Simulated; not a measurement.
# ZnGeLi2, a composed functional: a self-consistent calculation at fixed positions

Program: an electronic-structure code (development build), plane waves with its own PAW datasets. The cell is strained, with displaced atoms. It was generated, and needn't be a real material.

## Input

Lengths are in Å, energies in eV and positions fractional. Keys for the starting density, mixing and convergence are left out.

```yaml
crystal:
  lattice:
    - [-0.007294, 3.014434, 3.021341]
    - [2.987699, -0.010366, 3.024413]
    - [2.969821, 2.999628, 0.007513]
  atoms:
    - { symbol: Zn, position: [0.714858, 0.786434, 0.751081] }
    - { symbol: Ge, position: [0.467017, 0.520177, 0.485175] }
    - { symbol: Li, position: [0.009983, 0.001363, 0.976457] }
    - { symbol: Li, position: [0.230618, 0.259201, 0.257947] }
kpoints:
  mp_grid: { grid: [3, 3, 3], shift: [0, 0, 0] }
magnetization:
  spin_polarized: false
scf:
  occupations: { method: fermi_dirac }
hamiltonian:
  pseudopotentials: { kind: paw }
  xc:
    exchange: pbe
    correlation: pbe
    exx: [{ coeff: 0.192, omega: 0.627 }, { coeff: 0.074 }]
basis:
  ecutwfc: 420
```

## Result

The hybrid ran on the mesh above. Its free energy and density were then corrected to a 5×5×5 mesh, by adding the change that a PBE run showed between the two meshes.

- Free energy: -8025.2586 eV per cell, -2006.3147 eV per atom (its zero depends on the PAW datasets)
- Valence electrons: 32
- k-points at the start of the run: 14
- Spin: not polarised

Electrons near each atom are the smooth valence density's integral over a sphere (radii in Å: Zn 1.40, Ge 1.40, Li 1.40). The spheres may overlap, only waves up to 11 Å⁻¹ are summed, and the values aren't ionic charges.

| Atom | Electrons |
|---|---|
| Zn 1 | 11.48 |
| Ge 2 | 13.18 |
| Li 3 | 2.90 |
| Li 4 | 3.02 |

Long-wave Fourier components of the smooth valence density, as the integral over the cell of the density times exp(-iG·r), in electrons:

| h k l | d, Å | Re | Im |
|---|---|---|---|
| 0 1 0 | 3.481 | -6.50 | 8.19 |
| 1 0 0 | 3.477 | -10.1 | 4.57 |
| 1 1 1 | 3.465 | -8.51 | -8.73 |
| 0 0 1 | 3.454 | -8.52 | 6.39 |
| 1 1 0 | 3.019 | 1.23 | 0.59 |
| 1 0 1 | 3.012 | 1.01 | 1.11 |
| 0 1 1 | 2.982 | 1.45 | 2.12 |
| 2 1 1 | 2.134 | 16.7 | 4.42 |
| 0 1 -1 | 2.131 | 17.0 | -3.38 |
| 1 -1 0 | 2.128 | 16.2 | 5.59 |
| 1 2 1 | 2.126 | 17.1 | -1.23 |
| 1 0 -1 | 2.118 | 17.0 | 2.31 |
| 1 1 2 | 2.110 | 16.9 | 2.12 |
| 1 2 0 | 1.821 | -6.65 | -4.09 |

This state isn't known to be the ground state.
